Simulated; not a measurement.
# Bi2I6Al2, PBE: a self-consistent calculation at fixed positions

Program: an electronic-structure code (development build), plane waves with its own PAW datasets. The cell is a known structure type with other elements put in, at an estimated volume. It was generated, and needn't be a real material.

## Input

Lengths are in Å, energies in eV and positions fractional. Keys for the starting density, mixing and convergence are left out.

```yaml
crystal:
  lattice:
    - [3.701327, 6.410879, 0.0]
    - [-3.701327, 6.410879, 0.0]
    - [0.0, -4.273919, 6.148083]
  atoms:
    - { symbol: Bi, position: [0.0, 0.0, 0.0] }
    - { symbol: Bi, position: [0.5, 0.5, 0.5] }
    - { symbol: I, position: [0.4907, 0.4354, 0.8743] }
    - { symbol: I, position: [0.9482, 0.4907, 0.8743] }
    - { symbol: I, position: [0.4354, 0.9482, 0.8743] }
    - { symbol: I, position: [0.4482, 0.9354, 0.3743] }
    - { symbol: I, position: [0.9354, 0.9907, 0.3743] }
    - { symbol: I, position: [0.9907, 0.4482, 0.3743] }
    - { symbol: Al, position: [0.2222, 0.2222, 0.6666] }
    - { symbol: Al, position: [0.7222, 0.7222, 0.1666] }
kpoints:
  mp_grid: { grid: [3, 3, 3], shift: [0.0, 0.0, 0.5] }
magnetization:
  spin_polarized: false
scf:
  occupations: { method: cold, width: 0.0914 }
  lower_state_search: "off"
hamiltonian:
  pseudopotentials: { kind: paw }
  xc: pbe
basis:
  ecutwfc: 420
```

## Result

- Free energy: -70942.3991 eV per cell, -7094.2399 eV per atom (its zero depends on the PAW datasets)
- Energy extrapolated to zero smearing: -70942.4049 eV per cell
- Valence electrons: 138
- k-points at the start of the run: 6
- Spin: not polarised

Electrons near each atom are the smooth valence density's integral over a sphere (radii in Å: Bi 1.40, I 1.40, Al 1.40). The spheres may overlap, only waves up to 11 Å⁻¹ are summed, and the values aren't ionic charges.

| Atom | Electrons |
|---|---|
| Bi 1 | 12.70 |
| Bi 2 | 12.70 |
| I 3 | 15.19 |
| I 4 | 15.19 |
| I 5 | 15.19 |
| I 6 | 15.19 |
| I 7 | 15.19 |
| I 8 | 15.19 |
| Al 9 | 2.37 |
| Al 10 | 2.37 |

Long-wave Fourier components of the smooth valence density, as its integral over the cell times exp(-iG·r), in electrons:

| h k l | d, Å | Re | Im |
|---|---|---|---|
| 0 1 -1 | 5.264 | -1.39 | 17.8 |
| 1 0 -1 | 5.264 | -1.39 | 17.8 |
| 1 1 0 | 5.264 | -1.39 | -17.8 |
| 1 1 -2 | 3.743 | 6.76 | 17.3 |
| 1 0 1 | 3.743 | 6.76 | -17.3 |
| 0 1 1 | 3.743 | 6.76 | -17.3 |
| 2 1 -1 | 3.701 | -3.33 | 0.00 |
| 1 2 -1 | 3.701 | -3.33 | 0.00 |
| 1 -1 0 | 3.701 | -3.33 | 0.00 |
| 2 1 -2 | 3.171 | 10.3 | 10.1 |
| 1 2 -2 | 3.171 | -10.3 | -10.1 |
| 1 -1 1 | 3.171 | 10.3 | -10.1 |
| 1 -1 -1 | 3.171 | -10.3 | -10.1 |
| 2 1 0 | 3.171 | -10.3 | 10.1 |

This state isn't known to be the ground state.
